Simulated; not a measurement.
# TlCs2, r2SCAN with spin-orbit coupling: a self-consistent calculation at fixed positions

Program: an electronic-structure code (development build), plane waves with its own PAW datasets. The cell is a known structure type with other elements put in, at an estimated volume. It was generated, and needn't be a real material.

## Input

Lengths are in Å, energies in eV and positions fractional. Keys for the starting density, mixing and convergence are left out.

```yaml
crystal:
  lattice:
    - [2.220803, 3.846541, 0.0]
    - [-2.220803, 3.846541, 0.0]
    - [0.0, 0.0, 7.178363]
  atoms:
    - { symbol: Tl, position: [0.0, 0.0, 0.0] }
    - { symbol: Cs, position: [0.3333, 0.3334, 0.2492] }
    - { symbol: Cs, position: [0.6667, 0.6666, 0.7508] }
kpoints:
  mp_grid: { grid: [5, 5, 3], shift: [0.0, 0.0, 0.0] }
magnetization:
  noncollinear: true
  spin_orbit: true
scf:
  occupations: { method: fermi_dirac }
hamiltonian:
  pseudopotentials: { kind: paw_fr }
  xc: r2scan
basis:
  ecutwfc: 500
```

## Result

- Free energy: -22769.4114 eV per cell, -7589.8038 eV per atom (its zero depends on the PAW datasets)
- Energy extrapolated to zero smearing: -22769.3610 eV per cell
- Valence electrons: 31
- k-points at the start of the run: 24
- Spin: spinor wavefunctions, with every site's spin moment under 0.01 μB

Electrons near each atom are the smooth valence density's integral over a sphere (radii in Å: Tl 1.40, Cs 1.40). The spheres may overlap, only waves up to 11 Å⁻¹ are summed, and the values aren't ionic charges.

| Atom | Electrons |
|---|---|
| Tl 1 | 11.56 |
| Cs 2 | 6.76 |
| Cs 3 | 6.76 |

Long-wave Fourier components of the smooth valence density, as its integral over the cell times exp(-iG·r), in electrons:

| h k l | d, Å | Re | Im |
|---|---|---|---|
| 0 0 1 | 7.178 | 11.7 | 0.00 |
| 0 1 0 | 3.846 | 4.30 | 0.00 |
| 1 1 0 | 3.846 | 4.31 | 0.00 |
| 1 0 0 | 3.846 | 4.31 | 0.00 |
| 0 0 2 | 3.589 | 0.16 | 0.00 |
| 0 1 1 | 3.390 | 1.43 | 0.00 |
| 0 1 -1 | 3.390 | 14.2 | 0.00 |
| 1 1 1 | 3.390 | 14.2 | 0.00 |
| 1 1 -1 | 3.390 | 1.43 | 0.00 |
| 1 0 1 | 3.390 | 1.43 | 0.00 |
| 1 0 -1 | 3.390 | 14.2 | 0.00 |
| 0 1 2 | 2.624 | 8.04 | 0.00 |
| 0 1 -2 | 2.624 | 7.90 | 0.00 |
| 1 1 2 | 2.624 | 7.90 | 0.00 |

This state isn't known to be the ground state.
